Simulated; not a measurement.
# Sr2GaTaO6, revPBE: a self-consistent calculation at fixed positions

Program: an electronic-structure code (development build), plane waves with its own PAW datasets. The cell matches entry 2100516 of the Crystallography Open Database, at 0.995 times its volume per atom.

## Input

Lengths are in Å, energies in eV and positions fractional. Keys for the starting density, mixing and convergence are left out.

```yaml
crystal:
  lattice:
    - [0.0, 5.566575, 0.0]
    - [5.566575, 0.0, 0.0]
    - [2.783288, 2.783288, -3.941202]
  atoms:
    - { symbol: Sr, position: [0.75, 0.25, 0.5] }
    - { symbol: Sr, position: [0.25, 0.75, 0.5] }
    - { symbol: Ga, position: [0.0, 0.0, 0.0] }
    - { symbol: Ta, position: [0.5, 0.5, 0.0] }
    - { symbol: O, position: [0.2499, 0.2499, 0.5002] }
    - { symbol: O, position: [0.7501, 0.7501, 0.4998] }
    - { symbol: O, position: [0.2327, 0.2671, 0.0] }
    - { symbol: O, position: [0.2671, 0.7673, 0.0] }
    - { symbol: O, position: [0.7673, 0.7329, 0.0] }
    - { symbol: O, position: [0.7329, 0.2327, 0.0] }
kpoints:
  mp_grid: { grid: [4, 4, 5], shift: [0.0, 0.0, 0.5] }
magnetization:
  spin_polarized: false
scf:
  occupations: { method: fermi_dirac }
  lower_state_search: "off"
hamiltonian:
  pseudopotentials: { kind: paw }
  xc: revpbe
basis:
  ecutwfc: 420
```

## Result

- Free energy: -24250.5877 eV per cell, -2425.0588 eV per atom (its zero depends on the PAW datasets)
- Energy extrapolated to zero smearing: -24250.5877 eV per cell
- Valence electrons: 82
- k-points at the start of the run: 42
- Spin: not polarised

Electrons near each atom are the smooth valence density's integral over a sphere (radii in Å: Sr 1.40, Ga 1.40, Ta 1.40, O 0.95). The spheres may overlap, only waves up to 11 Å⁻¹ are summed, and the values aren't ionic charges.

| Atom | Electrons |
|---|---|
| Sr 1 | 8.05 |
| Sr 2 | 8.05 |
| Ga 3 | 13.00 |
| Ta 4 | 12.07 |
| O 5 | 5.78 |
| O 6 | 5.78 |
| O 7 | 5.78 |
| O 8 | 5.78 |
| O 9 | 5.78 |
| O 10 | 5.78 |

Long-wave Fourier components of the smooth valence density, as the integral over the cell of the density times exp(-iG·r), in electrons:

| h k l | d, Å | Re | Im |
|---|---|---|---|
| 0 1 0 | 4.547 | 1.54 | 0.00 |
| 1 0 0 | 4.547 | 1.54 | 0.00 |
| 0 1 1 | 4.547 | 1.54 | 0.00 |
| 1 0 1 | 4.547 | 1.54 | 0.00 |
| 0 0 1 | 3.941 | 16.6 | 0.00 |
| 1 1 1 | 3.936 | 16.4 | 0.00 |
| 1 -1 0 | 3.936 | 16.4 | 0.00 |
| 1 1 0 | 2.785 | 14.1 | 0.00 |
| 1 -1 1 | 2.785 | 14.1 | 0.00 |
| 1 -1 -1 | 2.785 | 14.1 | 0.00 |
| 1 1 2 | 2.785 | 14.1 | 0.00 |
| 0 2 1 | 2.783 | 14.7 | 0.00 |
| 2 0 1 | 2.783 | 14.7 | 0.00 |
| 0 1 2 | 2.376 | 3.16 | 0.00 |

This state isn't known to be the ground state.
